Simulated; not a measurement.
# Pt4Os2Sr4, r2SCAN: a self-consistent calculation at fixed positions

Program: an electronic-structure code (development build), plane waves with its own PAW datasets. The cell is a known structure type with other elements put in, then strained and with its atoms displaced. It was generated, and needn't be a real material.

## Input

Lengths are in Å, energies in eV and positions fractional. Keys for the starting density, mixing and convergence are left out.

```yaml
crystal:
  lattice:
    - [4.711799, 2.84161, 0.015399]
    - [4.842057, -3.064898, -0.071336]
    - [1.80423, -0.158204, -7.97906]
  atoms:
    - { symbol: Pt, position: [0.223548, 0.022688, 0.010344] }
    - { symbol: Pt, position: [0.005412, 0.700057, 0.494999] }
    - { symbol: Pt, position: [0.729063, 0.00356, 0.984227] }
    - { symbol: Pt, position: [0.022492, 0.251113, 0.484054] }
    - { symbol: Os, position: [0.101446, 0.911298, 0.750285] }
    - { symbol: Os, position: [0.870155, 0.152683, 0.264384] }
    - { symbol: Sr, position: [0.491803, 0.234207, 0.650238] }
    - { symbol: Sr, position: [0.809256, 0.45823, 0.860553] }
    - { symbol: Sr, position: [0.497074, 0.775795, 0.360767] }
    - { symbol: Sr, position: [0.219771, 0.460324, 0.177403] }
kpoints:
  mp_grid: { grid: [4, 4, 3], shift: [0.0, 0.0, 0.0] }
magnetization:
  spin_polarized: false
scf:
  occupations: { method: fermi_dirac, width: 0.0316 }
  lower_state_search: "off"
hamiltonian:
  pseudopotentials: { kind: paw }
  xc: r2scan
basis:
  ecutwfc: 500
```

## Result

- Free energy: -87164.3344 eV per cell, -8716.4334 eV per atom (its zero depends on the PAW datasets)
- Energy extrapolated to zero smearing: -87164.3163 eV per cell
- Valence electrons: 144
- k-points at the start of the run: 26
- Spin: not polarised

Electrons near each atom are the smooth valence density's integral over a sphere (radii in Å: Pt 1.40, Os 1.40, Sr 1.40). The spheres may overlap, only waves up to 11 Å⁻¹ are summed, and the values aren't ionic charges.

| Atom | Electrons |
|---|---|
| Pt 1 | 17.16 |
| Pt 2 | 17.13 |
| Pt 3 | 17.15 |
| Pt 4 | 17.36 |
| Os 5 | 14.84 |
| Os 6 | 14.89 |
| Sr 7 | 8.16 |
| Sr 8 | 8.21 |
| Sr 9 | 8.17 |
| Sr 10 | 8.19 |

Long-wave Fourier components of the smooth valence density, as its integral over the cell times exp(-iG·r), in electrons:

| h k l | d, Å | Re | Im |
|---|---|---|---|
| 0 0 1 | 7.966 | -2.59 | -2.35 |
| 0 1 0 | 5.070 | 31.5 | -10.7 |
| 1 0 0 | 4.899 | 38.8 | -1.67 |
| 1 1 0 | 4.651 | 11.7 | -3.88 |
| 0 1 1 | 4.595 | 17.0 | 1.64 |
| 1 1 1 | 4.480 | -0.73 | 1.27 |
| 1 0 1 | 4.361 | -14.9 | 2.86 |
| 0 1 -1 | 4.017 | 30.1 | -7.30 |
| 1 0 -1 | 4.007 | -20.7 | 3.16 |
| 0 0 2 | 3.983 | 22.2 | 7.97 |
| 1 1 -1 | 3.672 | 6.49 | -2.73 |
| 1 1 2 | 3.431 | -7.28 | 1.61 |
| 0 1 2 | 3.384 | 2.30 | 3.40 |
| 1 0 2 | 3.244 | -3.09 | 3.57 |

This state isn't known to be the ground state.
